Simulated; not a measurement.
# Er2FeH6, r2SCAN +U: a self-consistent calculation at fixed positions

Program: an electronic-structure code (development build), plane waves with its own PAW datasets. The cell is a known structure type with other elements put in, at an estimated volume. It was generated, and needn't be a real material.

## Input

Lengths are in Å, energies in eV and positions fractional. Keys for the starting density, mixing and convergence are left out.

```yaml
crystal:
  lattice:
    - [5.21193747, 0.0, 0.0]
    - [-2.60596823, 4.51367346, 0.0]
    - [0.0, 0.0, 3.88122984]
  atoms:
    - { symbol: Er, position: [0.3333, 0.6667, 0.2641] }
    - { symbol: Er, position: [0.6667, 0.3333, 0.7359] }
    - { symbol: Fe, position: [0.0, 0.0, 0.0] }
    - { symbol: H, position: [0.8221, 0.1779, 0.243] }
    - { symbol: H, position: [0.8221, 0.6442, 0.243] }
    - { symbol: H, position: [0.3558, 0.1779, 0.243] }
    - { symbol: H, position: [0.1779, 0.8221, 0.757] }
    - { symbol: H, position: [0.6442, 0.8221, 0.757] }
    - { symbol: H, position: [0.1779, 0.3558, 0.757] }
kpoints:
  mp_grid: { grid: [4, 4, 5], shift: [0.0, 0.0, 0.5] }
magnetization:
  spin_polarized: true
scf:
  occupations: { method: methfessel_paxton, width: 0.1568 }
hamiltonian:
  pseudopotentials: { kind: paw }
  xc: r2scan
  hubbard:
    projectors: atomic
    sites:
      - { species: Er, l: f, u_eff: 2.46 }
      - { species: Fe, l: d, u_eff: 3.65 }
basis:
  ecutwfc: 500
```

## Result

- Free energy: -28782.4738 eV per cell, -3198.0526 eV per atom (its zero depends on the PAW datasets)
- Energy extrapolated to zero smearing: -28782.4666 eV per cell
- Valence electrons: 66
- k-points at the start of the run: 42 (the crystal's symmetry wasn't imposed)
- Spin: collinear
- Total spin moment of the cell: about 8.9 μB

Electrons near each atom are the smooth valence density's integral over a sphere (radii in Å: Er 1.40, Fe 1.40, H 0.66). The spheres may overlap, only waves up to 11 Å⁻¹ are summed, and the values aren't ionic charges. The spin moments are the program's own, from other spheres that don't overlap.

| Atom | Electrons | Spin moment, μB |
|---|---|---|
| Er 1 | 19.80 | 2.81 |
| Er 2 | 19.80 | 2.81 |
| Fe 3 | 15.59 | 2.43 |
| H 4 | 0.66 | -0.01 |
| H 5 | 0.66 | -0.01 |
| H 6 | 0.66 | -0.01 |
| H 7 | 0.66 | -0.01 |
| H 8 | 0.66 | -0.01 |
| H 9 | 0.66 | -0.01 |

Long-wave Fourier components of the smooth valence density, as its integral over the cell times exp(-iG·r), in electrons:

| h k l | d, Å | Re | Im |
|---|---|---|---|
| 0 1 0 | 4.514 | -3.62 | 0.00 |
| 1 0 0 | 4.514 | -3.63 | 0.00 |
| 1 -1 0 | 4.514 | -3.64 | 0.00 |
| 0 0 1 | 3.881 | 10.2 | 0.00 |
| 0 1 1 | 2.943 | 35.7 | 0.00 |
| 0 1 -1 | 2.943 | -10.5 | 0.00 |
| 1 0 1 | 2.943 | -10.5 | 0.00 |
| 1 0 -1 | 2.943 | 35.7 | 0.00 |
| 1 -1 1 | 2.943 | 35.7 | 0.00 |
| 1 -1 -1 | 2.943 | -10.4 | 0.00 |
| 1 1 0 | 2.606 | 35.3 | 0.00 |
| 1 -2 0 | 2.606 | 35.3 | 0.00 |
| 2 -1 0 | 2.606 | 35.3 | 0.00 |
| 0 2 0 | 2.257 | -3.86 | 0.00 |

This state isn't known to be the ground state. An open f shell has many self-consistent states, and a run often ends in a higher one.
